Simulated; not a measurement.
# Rh, PBE: a self-consistent calculation at fixed positions

Program: an electronic-structure code (development build), plane waves with its own PAW datasets. The cell is a known structure type with other elements put in, then strained and with its atoms displaced. It was generated, and needn't be a real material.

## Input

Lengths are in Å, energies in eV and positions fractional. Keys for the starting density, mixing and convergence are left out.

```yaml
crystal:
  lattice:
    - [-0.020144, 1.954853, 1.980314]
    - [1.957728, 0.00595, 1.954221]
    - [1.968254, 1.939285, -0.004576]
  atoms:
    - { symbol: Rh, position: [0.902083, 0.89317, 0.053354] }
kpoints:
  mp_grid: { grid: [8, 8, 8], shift: [0.5, 0.0, 0.5] }
magnetization:
  spin_polarized: false
scf:
  occupations: { method: fermi_dirac }
  lower_state_search: "off"
hamiltonian:
  pseudopotentials: { kind: paw }
  xc: pbe
basis:
  ecutwfc: 420
```

## Result

- Free energy: -6402.8622 eV per cell, -6402.8622 eV per atom (its zero depends on the PAW datasets)
- Energy extrapolated to zero smearing: -6402.8378 eV per cell
- Valence electrons: 17
- k-points at the start of the run: 256
- Spin: not polarised

Electrons near each atom are the smooth valence density's integral over a sphere (radii in Å: Rh 1.40). The spheres may overlap, only waves up to 11 Å⁻¹ are summed, and the values aren't ionic charges.

| Atom | Electrons |
|---|---|
| Rh 1 | 16.18 |

Long-wave Fourier components of the smooth valence density, as its integral over the cell times exp(-iG·r), in electrons:

| h k l | d, Å | Re | Im |
|---|---|---|---|
| 1 0 0 | 2.289 | 6.54 | 4.62 |
| 0 0 1 | 2.265 | 7.45 | -2.60 |
| 1 1 1 | 2.259 | 4.57 | 6.41 |
| 0 1 0 | 2.249 | 6.13 | 4.87 |
| 0 1 1 | 1.973 | 6.15 | 2.15 |
| 1 1 0 | 1.969 | 1.82 | 6.24 |
| 1 0 1 | 1.944 | 6.10 | 1.75 |
| 1 0 -1 | 1.405 | 1.86 | 2.60 |
| 2 1 1 | 1.391 | 0.01 | 3.11 |
| 1 -1 0 | 1.388 | 3.09 | -0.17 |
| 1 2 1 | 1.383 | -0.16 | 3.05 |
| 1 1 2 | 1.381 | 2.49 | 1.76 |
| 0 1 -1 | 1.376 | 1.61 | 2.54 |
| 1 -1 -1 | 1.196 | 1.80 | 0.52 |

This state isn't known to be the ground state.
